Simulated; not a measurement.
# Cs2InNaF6, PBE: a self-consistent calculation at fixed positions

Program: an electronic-structure code (development build), plane waves with its own PAW datasets. The cell is strained, with displaced atoms. It was generated, and needn't be a real material.

## Input

Lengths are in Å, energies in eV and positions fractional. Keys for the starting density, mixing and convergence are left out.

```yaml
crystal:
  lattice:
    - [-0.070547, 4.486706, 4.375829]
    - [4.592073, -0.091998, 4.39728]
    - [4.493093, 4.409177, 0.006981]
  atoms:
    - { symbol: Cs, position: [0.232756, 0.25188, 0.263044] }
    - { symbol: Cs, position: [0.763668, 0.76184, 0.725181] }
    - { symbol: In, position: [0.9951, 0.98944, 0.020732] }
    - { symbol: Na, position: [0.544065, 0.493543, 0.471092] }
    - { symbol: F, position: [0.834996, 0.202126, 0.227127] }
    - { symbol: F, position: [0.209009, 0.800135, 0.227202] }
    - { symbol: F, position: [0.246458, 0.789119, 0.727402] }
    - { symbol: F, position: [0.774221, 0.237564, 0.75145] }
    - { symbol: F, position: [0.245393, 0.226786, 0.76199] }
    - { symbol: F, position: [0.782449, 0.745432, 0.257759] }
kpoints:
  mp_grid: { grid: [4, 4, 4], shift: [0.5, 0.5, 0.5] }
magnetization:
  spin_polarized: false
scf:
  occupations: { method: gaussian, width: 0.0233 }
  lower_state_search: "off"
hamiltonian:
  pseudopotentials: { kind: paw }
  xc: pbe
basis:
  ecutwfc: 420
```

## Result

- Free energy: -23285.5085 eV per cell, -2328.5508 eV per atom (its zero depends on the PAW datasets)
- Energy extrapolated to zero smearing: -23285.5085 eV per cell
- Valence electrons: 82
- k-points at the start of the run: 32
- Spin: not polarised

Electrons near each atom are the smooth valence density's integral over a sphere (radii in Å: Cs 1.40, In 1.40, Na 1.40, F 0.96). The spheres may overlap, only waves up to 11 Å⁻¹ are summed, and the values aren't ionic charges.

| Atom | Electrons |
|---|---|
| Cs 1 | 6.72 |
| Cs 2 | 6.71 |
| In 3 | 11.99 |
| Na 4 | 8.32 |
| F 5 | 6.76 |
| F 6 | 6.77 |
| F 7 | 6.67 |
| F 8 | 6.69 |
| F 9 | 6.69 |
| F 10 | 6.74 |

Long-wave Fourier components of the smooth valence density, as its integral over the cell times exp(-iG·r), in electrons:

| h k l | d, Å | Re | Im |
|---|---|---|---|
| 0 1 0 | 5.255 | 9.73 | 0.17 |
| 1 0 0 | 5.222 | 11.6 | 1.46 |
| 1 1 1 | 5.118 | 5.46 | 0.01 |
| 0 0 1 | 5.107 | 2.20 | -2.57 |
| 0 1 1 | 4.575 | 19.7 | -1.32 |
| 1 0 1 | 4.492 | 19.1 | -6.96 |
| 1 1 0 | 4.383 | 19.0 | -4.24 |
| 1 -1 0 | 3.267 | 13.0 | -3.12 |
| 1 2 1 | 3.175 | 10.5 | -1.08 |
| 1 0 -1 | 3.155 | 10.2 | 2.45 |
| 1 1 2 | 3.147 | 9.56 | -2.95 |
| 0 1 -1 | 3.142 | 9.72 | -0.89 |
| 2 1 1 | 3.132 | 9.30 | -4.75 |
| 0 2 1 | 2.778 | 0.03 | -3.17 |

This state isn't known to be the ground state.
